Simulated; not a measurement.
# Au2Cl4, r2SCAN: a self-consistent calculation at fixed positions

Program: an electronic-structure code (development build), plane waves with its own PAW datasets. The cell is disordered. It was generated, and needn't be a real material.

## Input

Lengths are in Å, energies in eV and positions fractional. Keys for the starting density, mixing and convergence are left out.

```yaml
crystal:
  lattice:
    - [4.454355, 0.187012, -0.433616]
    - [0.108806, 5.721208, -0.681624]
    - [-0.391308, 0.675507, 5.851675]
  atoms:
    - { symbol: Au, position: [0.903179, 0.021168, 0.227312] }
    - { symbol: Au, position: [0.281633, 0.256711, 0.870166] }
    - { symbol: Cl, position: [0.04755, 0.761128, 0.793128] }
    - { symbol: Cl, position: [0.483255, 0.890434, 0.547192] }
    - { symbol: Cl, position: [0.702471, 0.398752, 0.548273] }
    - { symbol: Cl, position: [0.788881, 0.526832, 0.111058] }
kpoints:
  mp_grid: { grid: [4, 3, 3], shift: [0.5, 0.5, 0.5] }
magnetization:
  spin_polarized: false
scf:
  occupations: { method: cold, width: 0.0421 }
  lower_state_search: "off"
hamiltonian:
  pseudopotentials: { kind: paw }
  xc: r2scan
basis:
  ecutwfc: 500
```

## Result

- Free energy: -30658.0699 eV per cell, -5109.6783 eV per atom (its zero depends on the PAW datasets)
- Energy extrapolated to zero smearing: -30658.0700 eV per cell
- Valence electrons: 66
- k-points at the start of the run: 18
- Spin: not polarised

Electrons near each atom are the smooth valence density's integral over a sphere (radii in Å: Au 1.40, Cl 1.28). The spheres may overlap, only waves up to 11 Å⁻¹ are summed, and the values aren't ionic charges.

| Atom | Electrons |
|---|---|
| Au 1 | 17.44 |
| Au 2 | 17.44 |
| Cl 3 | 6.00 |
| Cl 4 | 6.02 |
| Cl 5 | 6.03 |
| Cl 6 | 6.00 |

Long-wave Fourier components of the smooth valence density, as its integral over the cell times exp(-iG·r), in electrons:

| h k l | d, Å | Re | Im |
|---|---|---|---|
| 0 0 1 | 5.830 | 8.47 | 0.98 |
| 0 1 0 | 5.748 | 10.1 | -11.6 |
| 1 0 0 | 4.412 | 8.76 | 1.52 |
| 0 1 1 | 4.106 | 2.78 | -19.7 |
| 0 1 -1 | 4.080 | -6.22 | 2.88 |
| 1 0 -1 | 3.819 | -13.3 | 2.63 |
| 1 1 0 | 3.628 | -0.81 | 3.80 |
| 1 -1 0 | 3.385 | 16.3 | -2.70 |
| 1 0 1 | 3.279 | 24.8 | -18.6 |
| 1 1 -1 | 3.269 | -7.17 | 23.4 |
| 1 -1 -1 | 3.099 | 2.09 | -0.45 |
| 1 1 1 | 2.921 | -7.56 | -10.8 |
| 0 0 2 | 2.915 | -8.39 | 2.94 |
| 0 2 0 | 2.874 | 1.08 | 3.55 |

This state isn't known to be the ground state.
